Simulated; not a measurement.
# Tl2, r2SCAN: a self-consistent calculation at fixed positions

Program: an electronic-structure code (development build), plane waves with its own PAW datasets. The system is an isolated atom, molecule or cluster in a periodic box.

## Input

Lengths are in Å, energies in eV and positions fractional. Keys for the starting density, mixing and convergence are left out.

```yaml
crystal:
  lattice:
    - [13.988852, 0.0, 0.0]
    - [0.0, 12.981302, 0.0]
    - [0.0, 0.0, 11.751883]
  atoms:
    - { symbol: Tl, position: [0.236922, 0.309242, 0.965317] }
    - { symbol: Tl, position: [0.98291, 0.395408, 0.883067] }
kpoints:
  mp_grid: { grid: [1, 1, 1], shift: [0.0, 0.0, 0.0] }
magnetization:
  spin_polarized: false
scf:
  occupations: { method: fermi_dirac }
  lower_state_search: "off"
hamiltonian:
  pseudopotentials: { kind: paw }
  xc: r2scan
basis:
  ecutwfc: 500
```

## Result

- Free energy: -22913.7099 eV per cell, -11456.8549 eV per atom (its zero depends on the PAW datasets)
- Energy extrapolated to zero smearing: -22913.6302 eV per cell
- Valence electrons: 26
- k-points at the start of the run: 1
- Spin: not polarised

Electrons near each atom are the smooth valence density's integral over a sphere (radii in Å: Tl 1.40). The spheres may overlap, only waves up to 11 Å⁻¹ are summed, and the values aren't ionic charges.

| Atom | Electrons |
|---|---|
| Tl 1 | 11.15 |
| Tl 2 | 11.15 |

Long-wave Fourier components of the smooth valence density, as its integral over the cell times exp(-iG·r), in electrons:

| h k l | d, Å | Re | Im |
|---|---|---|---|
| 1 0 0 | 13.989 | 13.4 | -11.1 |
| 0 1 0 | 12.981 | -14.4 | -19.3 |
| 0 0 1 | 11.752 | 21.3 | 11.0 |
| 1 1 0 | 9.515 | -20.3 | -4.90 |
| 1 -1 0 | 9.515 | 0.55 | 11.5 |
| 1 0 1 | 8.998 | 11.4 | -2.48 |
| 1 0 -1 | 8.998 | 8.07 | -18.9 |
| 0 1 1 | 8.712 | -3.96 | -23.6 |
| 0 1 -1 | 8.712 | -18.5 | -8.97 |
| 1 1 1 | 7.395 | -12.3 | -10.6 |
| 1 1 -1 | 7.395 | -21.7 | 5.28 |
| 1 -1 1 | 7.395 | -2.28 | 4.99 |
| 1 -1 -1 | 7.395 | 7.93 | 13.7 |
| 2 0 0 | 6.994 | -0.10 | 0.54 |

This state isn't known to be the ground state.
